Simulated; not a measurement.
# S8Dy3Cu4, r2SCAN: a self-consistent calculation at fixed positions

Program: an electronic-structure code (development build), plane waves with its own PAW datasets. The cell is a crystal's, with a point defect. It was generated, and needn't be a real material.

## Input

Lengths are in Å, energies in eV and positions fractional. Keys for the starting density, mixing and convergence are left out.

```yaml
crystal:
  lattice:
    - [12.809144, 0.029026, 0.140354]
    - [0.008604, 3.913305, 0.053742]
    - [0.065595, 0.084731, 6.248019]
  atoms:
    - { symbol: S, position: [0.291471, 0.231427, 0.245069] }
    - { symbol: S, position: [0.217355, 0.733878, 0.750735] }
    - { symbol: S, position: [0.791931, 0.253346, 0.254697] }
    - { symbol: S, position: [0.708726, 0.7249, 0.76876] }
    - { symbol: S, position: [0.457556, 0.248633, 0.764541] }
    - { symbol: S, position: [0.044813, 0.782082, 0.26207] }
    - { symbol: S, position: [0.965622, 0.256591, 0.748603] }
    - { symbol: S, position: [0.524867, 0.771412, 0.243827] }
    - { symbol: Dy, position: [0.140604, 0.258219, 0.480833] }
    - { symbol: Dy, position: [0.364577, 0.744513, 0.994551] }
    - { symbol: Dy, position: [0.869525, 0.792562, 0.505952] }
    - { symbol: Cu, position: [0.453017, 0.23929, 0.3926] }
    - { symbol: Cu, position: [0.047369, 0.772759, 0.88869] }
    - { symbol: Cu, position: [0.949075, 0.25675, 0.090126] }
    - { symbol: Cu, position: [0.5558, 0.733256, 0.622422] }
kpoints:
  mp_grid: { grid: [2, 5, 3], shift: [0.5, 0.5, 0.0] }
magnetization:
  spin_polarized: false
scf:
  occupations: { method: fermi_dirac }
  lower_state_search: standard
hamiltonian:
  pseudopotentials: { kind: paw }
  xc: r2scan
basis:
  ecutwfc: 500
```

## Result

- Free energy: -65627.3636 eV per cell, -4375.1576 eV per atom (its zero depends on the PAW datasets)
- Energy extrapolated to zero smearing: -65626.9765 eV per cell
- Valence electrons: 184
- k-points at the start of the run: 15
- Spin: not polarised

Electrons near each atom are the smooth valence density's integral over a sphere (radii in Å: S 1.32, Dy 1.40, Cu 1.40). The spheres may overlap, only waves up to 11 Å⁻¹ are summed, and the values aren't ionic charges.

| Atom | Electrons |
|---|---|
| S 1 | 5.58 |
| S 2 | 5.50 |
| S 3 | 5.32 |
| S 4 | 5.19 |
| S 5 | 5.42 |
| S 6 | 5.52 |
| S 7 | 5.61 |
| S 8 | 5.35 |
| Dy 9 | 17.94 |
| Dy 10 | 17.97 |
| Dy 11 | 17.87 |
| Cu 12 | 18.70 |
| Cu 13 | 18.71 |
| Cu 14 | 18.81 |
| Cu 15 | 18.55 |

Long-wave Fourier components of the smooth valence density, as its integral over the cell times exp(-iG·r), in electrons:

| h k l | d, Å | Re | Im |
|---|---|---|---|
| 1 0 0 | 12.807 | 12.4 | -14.9 |
| 2 0 0 | 6.403 | 50.1 | 17.7 |
| 0 0 1 | 6.245 | -14.4 | 2.22 |
| 1 0 1 | 5.661 | 13.8 | -11.9 |
| 1 0 -1 | 5.567 | 19.6 | -11.0 |
| 2 0 1 | 4.519 | 26.0 | 18.8 |
| 2 0 -1 | 4.424 | -18.5 | 14.9 |
| 3 0 0 | 4.269 | -11.5 | -5.09 |
| 0 1 0 | 3.912 | 4.20 | 13.8 |
| 1 1 0 | 3.746 | -5.95 | -8.00 |
| 1 -1 0 | 3.737 | 15.0 | 10.3 |
| 3 0 1 | 3.560 | 58.7 | -3.61 |
| 3 0 -1 | 3.490 | 66.2 | -14.0 |
| 0 1 1 | 3.357 | -42.4 | 11.5 |

This state isn't known to be the ground state.
